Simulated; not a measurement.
# DyGe2Al2, r2SCAN: a self-consistent calculation at fixed positions

Program: an electronic-structure code (development build), plane waves with its own PAW datasets. The cell is a known structure type with other elements put in, then strained and with its atoms displaced. It was generated, and needn't be a real material.

## Input

Lengths are in Å, energies in eV and positions fractional. Keys for the starting density, mixing and convergence are left out.

```yaml
crystal:
  lattice:
    - [4.230417, 0.019937, 0.005985]
    - [-2.097942, 3.526283, -0.017084]
    - [0.009534, -0.025923, 6.499917]
  atoms:
    - { symbol: Dy, position: [0.019965, 0.005469, 0.010101] }
    - { symbol: Ge, position: [0.329552, 0.687899, 0.270437] }
    - { symbol: Ge, position: [0.680401, 0.336903, 0.746134] }
    - { symbol: Al, position: [0.340448, 0.661695, 0.648333] }
    - { symbol: Al, position: [0.666157, 0.327582, 0.359496] }
kpoints:
  mp_grid: { grid: [5, 5, 3], shift: [0.5, 0.0, 0.5] }
magnetization:
  spin_polarized: false
scf:
  occupations: { method: fermi_dirac }
hamiltonian:
  pseudopotentials: { kind: paw }
  xc: r2scan
basis:
  ecutwfc: 500
```

## Result

- Free energy: -20302.3475 eV per cell, -4060.4695 eV per atom (its zero depends on the PAW datasets)
- Energy extrapolated to zero smearing: -20302.1864 eV per cell
- Valence electrons: 54
- k-points at the start of the run: 38
- Spin: not polarised

Electrons near each atom are the smooth valence density's integral over a sphere (radii in Å: Dy 1.40, Ge 1.40, Al 1.40). The spheres may overlap, only waves up to 11 Å⁻¹ are summed, and the values aren't ionic charges.

| Atom | Electrons |
|---|---|
| Dy 1 | 17.88 |
| Ge 2 | 13.43 |
| Ge 3 | 13.37 |
| Al 4 | 2.26 |
| Al 5 | 2.29 |

Long-wave Fourier components of the smooth valence density, as the integral over the cell of the density times exp(-iG·r), in electrons:

| h k l | d, Å | Re | Im |
|---|---|---|---|
| 0 0 1 | 6.500 | 13.1 | -0.96 |
| 1 0 0 | 3.646 | 3.40 | -1.47 |
| 1 -1 0 | 3.615 | 0.51 | -1.86 |
| 0 1 0 | 3.536 | 3.58 | 0.25 |
| 0 0 2 | 3.250 | -7.16 | 0.42 |
| 1 0 -1 | 3.182 | 31.4 | -0.43 |
| 1 0 1 | 3.178 | -3.09 | -1.09 |
| 1 -1 1 | 3.168 | 29.6 | -2.08 |
| 1 -1 -1 | 3.151 | -0.91 | -1.91 |
| 0 1 -1 | 3.117 | -2.99 | 0.89 |
| 0 1 1 | 3.096 | 30.6 | -3.66 |
| 1 0 -2 | 2.428 | 16.0 | 0.42 |
| 1 -1 2 | 2.425 | 18.3 | -2.76 |
| 1 0 2 | 2.424 | 20.0 | -3.98 |

This state isn't known to be the ground state. Spin polarisation was switched off, and a magnetic state may lie much lower.
